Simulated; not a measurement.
# Ni4O8Na2, PBE: a self-consistent calculation at fixed positions

Program: an electronic-structure code (development build), plane waves with its own PAW datasets. The cell is a known structure type with other elements put in, at an estimated volume. It was generated, and needn't be a real material.

## Input

Lengths are in Å, energies in eV and positions fractional. Keys for the starting density, mixing and convergence are left out.

```yaml
crystal:
  lattice:
    - [0.0, 5.50308045, 0.0]
    - [3.95330543, -2.75154022, 4.11408799]
    - [2.45482828, 0.0, -4.11408799]
  atoms:
    - { symbol: Ni, position: [0.6153, 0.4974, 0.2698], spin: 2.0 }
    - { symbol: Ni, position: [0.1179, 0.5026, 0.2302], spin: 2.0 }
    - { symbol: Ni, position: [0.3847, 0.5026, 0.7302], spin: 2.0 }
    - { symbol: Ni, position: [0.8821, 0.4974, 0.7698], spin: 2.0 }
    - { symbol: O, position: [0.4762, 0.7044, 0.4824] }
    - { symbol: O, position: [0.7718, 0.2956, 0.0176] }
    - { symbol: O, position: [0.5238, 0.2956, 0.5176] }
    - { symbol: O, position: [0.2282, 0.7044, 0.9824] }
    - { symbol: O, position: [0.2894, 0.3228, 0.0318] }
    - { symbol: O, position: [0.9666, 0.6772, 0.4682] }
    - { symbol: O, position: [0.7106, 0.6772, 0.9682] }
    - { symbol: O, position: [0.0334, 0.3228, 0.5318] }
    - { symbol: Na, position: [0.301, 0.0, 0.75] }
    - { symbol: Na, position: [0.699, 0.0, 0.25] }
kpoints:
  mp_grid: { grid: [4, 3, 4], shift: [0.0, 0.5, 0.5] }
magnetization:
  spin_polarized: true
scf:
  occupations: { method: fermi_dirac }
hamiltonian:
  pseudopotentials: { kind: paw }
  xc: pbe
basis:
  ecutwfc: 420
```

## Result

- Free energy: -30864.6985 eV per cell, -2204.6213 eV per atom (its zero depends on the PAW datasets)
- Energy extrapolated to zero smearing: -30864.5829 eV per cell
- Valence electrons: 138
- k-points at the start of the run: 24
- Spin: collinear
- Total spin moment of the cell: about 1.8 μB

Electrons near each atom are the smooth valence density's integral over a sphere (radii in Å: Ni 1.38, O 0.95, Na 1.40). The spheres may overlap, only waves up to 11 Å⁻¹ are summed, and the values aren't ionic charges. The spin moments are the program's own, from other spheres that don't overlap.

| Atom | Electrons | Spin moment, μB |
|---|---|---|
| Ni 1 | 18.94 | 0.32 |
| Ni 2 | 18.94 | 0.32 |
| Ni 3 | 18.94 | 0.32 |
| Ni 4 | 18.94 | 0.32 |
| O 5 | 5.65 | 0.09 |
| O 6 | 5.65 | 0.09 |
| O 7 | 5.65 | 0.09 |
| O 8 | 5.65 | 0.09 |
| O 9 | 5.67 | 0.02 |
| O 10 | 5.67 | 0.02 |
| O 11 | 5.67 | 0.02 |
| O 12 | 5.67 | 0.02 |
| Na 13 | 8.54 | 0.00 |
| Na 14 | 8.54 | 0.00 |

Long-wave Fourier components of the smooth valence density, as its integral over the cell times exp(-iG·r), in electrons:

| h k l | d, Å | Re | Im |
|---|---|---|---|
| 0 1 0 | 5.503 | -64.8 | 0.00 |
| 1 0 0 | 4.922 | -6.51 | 0.00 |
| 1 -1 0 | 4.922 | -6.52 | 0.00 |
| 1 0 -1 | 3.587 | -8.04 | 0.00 |
| 1 -1 1 | 3.587 | 8.04 | 0.00 |
| 1 -1 -1 | 3.186 | -16.4 | 0.00 |
| 1 0 1 | 3.186 | 16.4 | 0.00 |
| 1 1 0 | 3.053 | -3.72 | 0.00 |
| 1 -2 0 | 3.053 | -3.72 | 0.00 |
| 1 1 -1 | 2.851 | -16.4 | 0.00 |
| 1 -2 1 | 2.851 | 16.4 | 0.00 |
| 2 -1 0 | 2.752 | -16.2 | 0.00 |
| 0 2 0 | 2.752 | 39.9 | 0.00 |
| 2 0 0 | 2.461 | -4.52 | 0.00 |

This state isn't known to be the ground state.
